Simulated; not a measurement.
# Ni2Cu2Se4, r2SCAN: a self-consistent calculation at fixed positions

Program: an electronic-structure code (development build), plane waves with its own PAW datasets. The cell is a known structure type with other elements put in, at an estimated volume. It was generated, and needn't be a real material.

## Input

Lengths are in Å, energies in eV and positions fractional. Keys for the starting density, mixing and convergence are left out.

```yaml
crystal:
  lattice:
    - [0.0, 5.453918, 0.0]
    - [5.453918, 0.0, 0.0]
    - [2.726959, 2.726959, -5.350937]
  atoms:
    - { symbol: Ni, position: [0.0, 0.0, 0.0], spin: 2.0 }
    - { symbol: Ni, position: [0.75, 0.25, 0.5], spin: -2.0 }
    - { symbol: Cu, position: [0.5, 0.5, 0.0], spin: 1.0 }
    - { symbol: Cu, position: [0.25, 0.75, 0.5], spin: -1.0 }
    - { symbol: Se, position: [0.375, 0.37562, 0.75] }
    - { symbol: Se, position: [0.62438, 0.125, 0.25] }
    - { symbol: Se, position: [0.875, 0.87438, 0.75] }
    - { symbol: Se, position: [0.12562, 0.625, 0.25] }
kpoints:
  mp_grid: { grid: [4, 4, 4], shift: [0.0, 0.0, 0.0] }
magnetization:
  spin_polarized: true
scf:
  occupations: { method: fermi_dirac }
hamiltonian:
  pseudopotentials: { kind: paw }
  xc: r2scan
basis:
  ecutwfc: 500
```

## Result

- Free energy: -46867.4201 eV per cell, -5858.4275 eV per atom (its zero depends on the PAW datasets)
- Energy extrapolated to zero smearing: -46867.3295 eV per cell
- Valence electrons: 138
- k-points at the start of the run: 14
- Spin: collinear
- Total spin moment of the cell: about 0.0 μB

Electrons near each atom are the smooth valence density's integral over a sphere (radii in Å: Ni 1.38, Cu 1.40, Se 1.40). The spheres may overlap, only waves up to 11 Å⁻¹ are summed, and the values aren't ionic charges. The spin moments are the program's own, from other spheres that don't overlap.

| Atom | Electrons | Spin moment, μB |
|---|---|---|
| Ni 1 | 17.64 | 1.03 |
| Ni 2 | 17.64 | -1.03 |
| Cu 3 | 18.79 | 0.01 |
| Cu 4 | 18.79 | -0.01 |
| Se 5 | 15.22 | 0.00 |
| Se 6 | 15.22 | 0.00 |
| Se 7 | 15.22 | 0.00 |
| Se 8 | 15.22 | 0.00 |

Long-wave Fourier components of the smooth valence density, as its integral over the cell times exp(-iG·r), in electrons:

| h k l | d, Å | Re | Im |
|---|---|---|---|
| 0 1 0 | 4.859 | -1.10 | 1.10 |
| 0 1 1 | 4.859 | -1.10 | -1.10 |
| 1 0 0 | 4.859 | -1.10 | -1.10 |
| 1 0 1 | 4.859 | -1.10 | 1.10 |
| 1 1 0 | 3.129 | 57.2 | 44.6 |
| 1 1 2 | 3.129 | 57.2 | -44.6 |
| 1 -1 1 | 3.129 | 57.2 | 44.6 |
| 1 -1 -1 | 3.129 | 57.2 | -44.6 |
| 0 1 2 | 2.985 | -0.97 | 0.97 |
| 0 1 -1 | 2.985 | -0.97 | -0.97 |
| 1 0 2 | 2.985 | -0.97 | -0.97 |
| 1 0 -1 | 2.985 | -0.97 | 0.97 |
| 0 2 1 | 2.727 | 12.9 | 0.00 |
| 2 0 1 | 2.727 | 12.9 | 0.00 |

This state isn't known to be the ground state.
